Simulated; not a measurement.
# Tb2Ge2, r2SCAN: a self-consistent calculation at fixed positions

Program: an electronic-structure code (development build), plane waves with its own PAW datasets. The cell matches entry 1539234 of the Crystallography Open Database, at 1.020 times its volume per atom.

## Input

Lengths are in Å, energies in eV and positions fractional. Keys for the starting density, mixing and convergence are left out.

```yaml
crystal:
  lattice:
    - [4.308542, 0.0, 0.0]
    - [2.154271, -5.371182, 0.0]
    - [0.0, 0.0, -3.945437]
  atoms:
    - { symbol: Tb, position: [0.1413, 0.7174, 0.75] }
    - { symbol: Tb, position: [0.8587, 0.2826, 0.25] }
    - { symbol: Ge, position: [0.422, 0.156, 0.75] }
    - { symbol: Ge, position: [0.578, 0.844, 0.25] }
kpoints:
  mp_grid: { grid: [5, 4, 5], shift: [0.5, 0.0, 0.0] }
magnetization:
  spin_polarized: false
scf:
  occupations: { method: fermi_dirac }
  lower_state_search: standard
hamiltonian:
  pseudopotentials: { kind: paw }
  xc: r2scan
basis:
  ecutwfc: 500
```

## Result

- Free energy: -28512.0067 eV per cell, -7128.0017 eV per atom (its zero depends on the PAW datasets)
- Energy extrapolated to zero smearing: -28511.8715 eV per cell
- Valence electrons: 66
- k-points at the start of the run: 51 (the crystal's symmetry wasn't imposed)
- Spin: not polarised

Electrons near each atom are the smooth valence density's integral over a sphere (radii in Å: Tb 1.40, Ge 1.40). The spheres may overlap, only waves up to 11 Å⁻¹ are summed, and the values aren't ionic charges.

| Atom | Electrons |
|---|---|
| Tb 1 | 16.85 |
| Tb 2 | 16.85 |
| Ge 3 | 13.17 |
| Ge 4 | 13.17 |

Long-wave Fourier components of the smooth valence density, as its integral over the cell times exp(-iG·r), in electrons:

| h k l | d, Å | Re | Im |
|---|---|---|---|
| 0 1 0 | 5.371 | 7.26 | 0.00 |
| 1 0 0 | 3.999 | -2.11 | 0.00 |
| 1 1 0 | 3.999 | -2.11 | 0.00 |
| 0 1 1 | 3.180 | -6.87 | 0.00 |
| 0 1 -1 | 3.180 | 6.87 | 0.00 |
| 1 0 1 | 2.809 | 25.8 | 0.00 |
| 1 0 -1 | 2.809 | -25.8 | 0.00 |
| 1 1 1 | 2.809 | -25.8 | 0.00 |
| 1 1 -1 | 2.809 | 25.8 | 0.00 |
| 1 2 0 | 2.754 | -20.9 | 0.00 |
| 1 -1 0 | 2.754 | -20.9 | 0.00 |
| 0 2 0 | 2.686 | -26.5 | 0.00 |
| 1 2 1 | 2.258 | -24.1 | 0.00 |
| 1 2 -1 | 2.258 | 24.1 | 0.00 |

This state isn't known to be the ground state.
